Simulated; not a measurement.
# Tl2Au6Rb4, a composed functional: a self-consistent calculation at fixed positions

Program: an electronic-structure code (development build), plane waves with its own PAW datasets. The cell is strained, with displaced atoms. It was generated, and needn't be a real material.

## Input

Lengths are in Å, energies in eV and positions fractional. Keys for the starting density, mixing and convergence are left out.

```yaml
crystal:
  lattice:
    - [5.504211, 0.074721, -0.04357]
    - [0.089004, 6.601835, -0.022139]
    - [-0.069629, -0.029702, 8.875393]
  atoms:
    - { symbol: Tl, position: [0.259402, 0.49663, 0.57056] }
    - { symbol: Tl, position: [0.757768, 0.495781, 0.427091] }
    - { symbol: Au, position: [0.251077, 0.205042, 0.785451] }
    - { symbol: Au, position: [0.254724, 0.790274, 0.787453] }
    - { symbol: Au, position: [0.750975, 0.789004, 0.21981] }
    - { symbol: Au, position: [0.751576, 0.208136, 0.21007] }
    - { symbol: Au, position: [0.015347, 0.996446, 0.997184] }
    - { symbol: Au, position: [0.498607, 0.999215, 0.005089] }
    - { symbol: Rb, position: [0.255055, 0.994146, 0.373278] }
    - { symbol: Rb, position: [0.748993, 0.997672, 0.62554] }
    - { symbol: Rb, position: [0.271307, 0.497339, 0.127452] }
    - { symbol: Rb, position: [0.754117, 0.503701, 0.867979] }
kpoints:
  mp_grid: { grid: [3, 3, 2], shift: [0.5, 0.5, 0.0] }
magnetization:
  spin_polarized: false
scf:
  occupations: { method: methfessel_paxton, width: 0.1563 }
  lower_state_search: "off"
hamiltonian:
  pseudopotentials: { kind: paw }
  xc: { exchange: { b88: 0.87, slater: 0.13 }, correlation: vwn5 }
basis:
  ecutwfc: 420
```

## Result

- Free energy: -115648.7347 eV per cell, -9637.3946 eV per atom (its zero depends on the PAW datasets)
- Energy extrapolated to zero smearing: -115648.7362 eV per cell
- Valence electrons: 176
- k-points at the start of the run: 10
- Spin: not polarised

Electrons near each atom are the smooth valence density's integral over a sphere (radii in Å: Tl 1.40, Au 1.40, Rb 1.40). The spheres may overlap, only waves up to 11 Å⁻¹ are summed, and the values aren't ionic charges.

| Atom | Electrons |
|---|---|
| Tl 1 | 11.42 |
| Tl 2 | 11.44 |
| Au 3 | 17.98 |
| Au 4 | 17.99 |
| Au 5 | 17.96 |
| Au 6 | 17.97 |
| Au 7 | 18.00 |
| Au 8 | 18.02 |
| Rb 9 | 7.51 |
| Rb 10 | 7.51 |
| Rb 11 | 7.51 |
| Rb 12 | 7.51 |

Long-wave Fourier components of the smooth valence density, as its integral over the cell times exp(-iG·r), in electrons:

| h k l | d, Å | Re | Im |
|---|---|---|---|
| 0 0 1 | 8.874 | 30.0 | -0.36 |
| 0 1 0 | 6.600 | 29.3 | 0.57 |
| 1 0 0 | 5.502 | -1.51 | -1.63 |
| 0 1 -1 | 5.312 | 36.2 | -0.17 |
| 0 1 1 | 5.280 | 36.3 | 0.12 |
| 1 0 -1 | 4.709 | -51.5 | -2.31 |
| 1 0 1 | 4.644 | 50.6 | -1.60 |
| 0 0 2 | 4.437 | -13.4 | 0.22 |
| 1 1 0 | 4.283 | 0.37 | -2.11 |
| 1 -1 0 | 4.171 | 0.33 | -1.85 |
| 1 1 -1 | 3.882 | -5.77 | -1.74 |
| 1 1 1 | 3.833 | 8.02 | -1.13 |
| 1 -1 -1 | 3.786 | -6.73 | -2.25 |
| 1 -1 1 | 3.764 | 5.99 | -1.26 |

This state isn't known to be the ground state.
